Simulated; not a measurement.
# Ce4Mn2N6, PBE: a self-consistent calculation at fixed positions

Program: an electronic-structure code (development build), plane waves with its own PAW datasets. The cell matches entry 1005058 of the Crystallography Open Database, at 0.969 times its volume per atom.

## Input

Lengths are in Å, energies in eV and positions fractional. Keys for the starting density, mixing and convergence are left out.

```yaml
crystal:
  lattice:
    - [-1.85510302, 1.70400123, 6.16403708]
    - [1.85510302, -1.70400123, 6.16403708]
    - [3.71020605, 3.40800246, -12.32807415]
  atoms:
    - { symbol: Ce, position: [0.35332, 0.35332, 0.0], spin: 1.0 }
    - { symbol: Ce, position: [0.35332, 0.35332, 0.5], spin: -1.0 }
    - { symbol: Ce, position: [0.64668, 0.64668, 0.0], spin: 1.0 }
    - { symbol: Ce, position: [0.64668, 0.64668, 0.5], spin: -1.0 }
    - { symbol: Mn, position: [0.0, 0.0, 0.0], spin: 4.5 }
    - { symbol: Mn, position: [0.0, 0.0, 0.5], spin: -4.5 }
    - { symbol: "N", position: [0.0, 0.5, 0.25] }
    - { symbol: "N", position: [0.0, 0.5, 0.75] }
    - { symbol: "N", position: [0.1638, 0.1638, 0.0] }
    - { symbol: "N", position: [0.1638, 0.1638, 0.5] }
    - { symbol: "N", position: [0.8362, 0.8362, 0.0] }
    - { symbol: "N", position: [0.8362, 0.8362, 0.5] }
kpoints:
  mp_grid: { grid: [6, 5, 4], shift: [0.0, 0.5, 0.0] }
magnetization:
  spin_polarized: true
scf:
  occupations: { method: fermi_dirac, width: 0.0796 }
hamiltonian:
  pseudopotentials: { kind: paw }
  xc: pbe
basis:
  ecutwfc: 420
```

## Result

- Free energy: -36419.0236 eV per cell, -3034.9186 eV per atom (its zero depends on the PAW datasets)
- Energy extrapolated to zero smearing: -36418.8974 eV per cell
- Valence electrons: 108
- k-points at the start of the run: 62
- Spin: collinear
- Total spin moment of the cell: about 0.0 μB

Electrons near each atom are the smooth valence density's integral over a sphere (radii in Å: Ce 1.40, Mn 1.40, N 1.02). The spheres may overlap, only waves up to 11 Å⁻¹ are summed, and the values aren't ionic charges. The spin moments are the program's own, from other spheres that don't overlap.

| Atom | Electrons | Spin moment, μB |
|---|---|---|
| Ce 1 | 9.53 | -0.02 |
| Ce 2 | 9.53 | 0.02 |
| Ce 3 | 9.53 | -0.02 |
| Ce 4 | 9.53 | 0.02 |
| Mn 5 | 15.55 | 1.75 |
| Mn 6 | 15.55 | -1.75 |
| N 7 | 5.06 | 0.00 |
| N 8 | 5.06 | 0.00 |
| N 9 | 4.87 | -0.01 |
| N 10 | 4.87 | 0.01 |
| N 11 | 4.87 | -0.01 |
| N 12 | 4.87 | 0.01 |

Long-wave Fourier components of the smooth valence density, as its integral over the cell times exp(-iG·r), in electrons:

| h k l | d, Å | Re | Im |
|---|---|---|---|
| 1 1 -2 | 6.164 | 17.6 | 0.00 |
| 0 1 0 | 3.553 | 8.81 | 0.00 |
| 1 0 -2 | 3.553 | 8.81 | 0.00 |
| 0 1 -2 | 3.285 | 23.8 | 0.00 |
| 1 0 0 | 3.285 | 23.8 | 0.00 |
| 2 2 -4 | 3.082 | 3.93 | 0.00 |
| 1 2 -2 | 2.754 | 14.9 | 0.00 |
| 2 1 -4 | 2.754 | 14.9 | 0.00 |
| 1 2 -4 | 2.623 | 25.8 | 0.00 |
| 2 1 -2 | 2.623 | 25.8 | 0.00 |
| 0 0 2 | 2.510 | 36.7 | 0.00 |
| 1 -1 0 | 2.510 | 36.7 | 0.00 |
| 1 1 0 | 2.325 | 4.07 | 0.00 |
| 1 1 -4 | 2.325 | 4.07 | 0.00 |

This state isn't known to be the ground state. An open f shell has many self-consistent states, and a run often ends in a higher one.
